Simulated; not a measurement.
# Zn6Ho2Ge3, a composed functional: a self-consistent calculation at fixed positions

Program: an electronic-structure code (development build), plane waves with its own PAW datasets. The cell is a known structure type with other elements put in, then strained and with its atoms displaced. It was generated, and needn't be a real material.

## Input

Lengths are in Å, energies in eV and positions fractional. Keys for the starting density, mixing and convergence are left out.

```yaml
crystal:
  lattice:
    - [7.620503, 0.030724, -0.076181]
    - [-3.783644, 6.517773, 0.096573]
    - [-0.040712, 0.036088, 4.106763]
  atoms:
    - { symbol: Zn, position: [0.201243, 0.997586, 0.059614] }
    - { symbol: Zn, position: [0.818524, 0.807938, 0.996794] }
    - { symbol: Zn, position: [0.024324, 0.181625, 0.975133] }
    - { symbol: Ho, position: [0.363464, 0.710203, 0.916854] }
    - { symbol: Ho, position: [0.658124, 0.313126, 0.018679] }
    - { symbol: Ge, position: [0.391931, 0.014819, 0.525819] }
    - { symbol: Ge, position: [0.652398, 0.612456, 0.461785] }
    - { symbol: Ge, position: [0.955289, 0.419856, 0.507959] }
    - { symbol: Zn, position: [0.722333, 0.013105, 0.501244] }
    - { symbol: Zn, position: [0.276582, 0.309564, 0.516199] }
    - { symbol: Zn, position: [0.005374, 0.704697, 0.503539] }
kpoints:
  mp_grid: { grid: [3, 3, 5], shift: [0.5, 0.5, 0.0] }
magnetization:
  spin_polarized: false
scf:
  occupations: { method: fermi_dirac }
  lower_state_search: standard
hamiltonian:
  pseudopotentials: { kind: paw }
  xc: { exchange: r2scan, correlation: pbesol }
basis:
  ecutwfc: 500
```

## Result

- Free energy: -55588.4396 eV per cell, -5053.4945 eV per atom (its zero depends on the PAW datasets)
- Energy extrapolated to zero smearing: -55588.0529 eV per cell
- Valence electrons: 156
- k-points at the start of the run: 23
- Spin: not polarised

Electrons near each atom are the smooth valence density's integral over a sphere (radii in Å: Zn 1.40, Ho 1.40, Ge 1.40). The spheres may overlap, only waves up to 11 Å⁻¹ are summed, and the values aren't ionic charges.

| Atom | Electrons |
|---|---|
| Zn 1 | 11.57 |
| Zn 2 | 11.51 |
| Zn 3 | 11.33 |
| Ho 4 | 18.90 |
| Ho 5 | 18.93 |
| Ge 6 | 13.31 |
| Ge 7 | 13.19 |
| Ge 8 | 13.42 |
| Zn 9 | 11.26 |
| Zn 10 | 11.18 |
| Zn 11 | 11.82 |

Long-wave Fourier components of the smooth valence density, as its integral over the cell times exp(-iG·r), in electrons:

| h k l | d, Å | Re | Im |
|---|---|---|---|
| 1 0 0 | 6.606 | -1.45 | 4.99 |
| 1 -1 0 | 6.558 | -5.80 | -9.04 |
| 0 1 0 | 6.532 | 3.26 | 1.63 |
| 0 0 1 | 4.106 | -4.18 | 5.33 |
| 2 -1 0 | 3.810 | 9.02 | 6.34 |
| 1 1 0 | 3.795 | -1.15 | -16.8 |
| 1 -2 0 | 3.767 | 5.23 | -6.02 |
| 1 -1 -1 | 3.522 | 16.7 | 9.27 |
| 0 1 1 | 3.504 | 5.18 | -1.83 |
| 1 0 -1 | 3.500 | -11.0 | -0.25 |
| 1 0 1 | 3.474 | 4.61 | -5.83 |
| 0 1 -1 | 3.448 | 15.0 | 0.16 |
| 1 -1 1 | 3.440 | -6.42 | -4.01 |
| 2 0 0 | 3.303 | -13.0 | 5.14 |

This state isn't known to be the ground state.
